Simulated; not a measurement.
# Ba6In2, a composed functional: a self-consistent calculation at fixed positions

Program: an electronic-structure code (development build), plane waves with its own PAW datasets. The cell is a known structure type with other elements put in, at an estimated volume. It was generated, and needn't be a real material.

## Input

Lengths are in Å, energies in eV and positions fractional. Keys for the starting density, mixing and convergence are left out.

```yaml
crystal:
  lattice:
    - [7.63641, 0.0, 0.0]
    - [-3.818205, 6.613326, 0.0]
    - [0.0, 0.0, 6.164073]
  atoms:
    - { symbol: Ba, position: [0.833, 0.167, 0.25] }
    - { symbol: Ba, position: [0.666, 0.833, 0.75] }
    - { symbol: Ba, position: [0.833, 0.666, 0.25] }
    - { symbol: Ba, position: [0.167, 0.833, 0.75] }
    - { symbol: Ba, position: [0.334, 0.167, 0.25] }
    - { symbol: Ba, position: [0.167, 0.334, 0.75] }
    - { symbol: In, position: [0.3333, 0.6667, 0.25] }
    - { symbol: In, position: [0.6666, 0.3333, 0.75] }
kpoints:
  mp_grid: { grid: [2, 2, 2], shift: [0, 0, 0] }
magnetization:
  spin_polarized: false
scf:
  occupations: { method: gaussian, width: 0.1429 }
hamiltonian:
  pseudopotentials: { kind: paw }
  xc:
    exchange: pbe
    correlation: pbe
    exx: { coeff: 0.167, omega: 0.334 }
basis:
  ecutwfc: 420
```

## Result

The hybrid ran on the mesh above. Its free energy and density were then corrected to a 3×3×3 mesh, by adding the change that a PBE run showed between the two meshes.

- Free energy: -46918.0352 eV per cell, -5864.7544 eV per atom (its zero depends on the PAW datasets)
- Valence electrons: 86
- k-points at the start of the run: 6
- Spin: not polarised

Electrons near each atom are the smooth valence density's integral over a sphere (radii in Å: Ba 1.40, In 1.40). The spheres may overlap, only waves up to 11 Å⁻¹ are summed, and the values aren't ionic charges.

| Atom | Electrons |
|---|---|
| Ba 1 | 7.41 |
| Ba 2 | 7.41 |
| Ba 3 | 7.41 |
| Ba 4 | 7.41 |
| Ba 5 | 7.41 |
| Ba 6 | 7.41 |
| In 7 | 11.42 |
| In 8 | 11.42 |

Long-wave Fourier components of the smooth valence density, as its integral over the cell times exp(-iG·r), in electrons:

| h k l | d, Å | Re | Im |
|---|---|---|---|
| 0 1 0 | 6.613 | -3.95 | 0.00 |
| 1 0 0 | 6.613 | -3.95 | 0.00 |
| 1 -1 0 | 6.613 | -3.95 | 0.00 |
| 0 1 1 | 4.509 | 7.28 | 0.00 |
| 0 1 -1 | 4.509 | -7.28 | 0.00 |
| 1 0 1 | 4.509 | -7.28 | -0.01 |
| 1 0 -1 | 4.509 | 7.28 | 0.01 |
| 1 -1 1 | 4.509 | 7.28 | 0.01 |
| 1 -1 -1 | 4.509 | -7.28 | -0.01 |
| 1 1 0 | 3.818 | 8.68 | 0.01 |
| 1 -2 0 | 3.818 | 8.68 | 0.01 |
| 2 -1 0 | 3.818 | 8.68 | 0.01 |
| 0 2 0 | 3.307 | -19.8 | 0.00 |
| 2 0 0 | 3.307 | -19.8 | -0.01 |

This state isn't known to be the ground state.
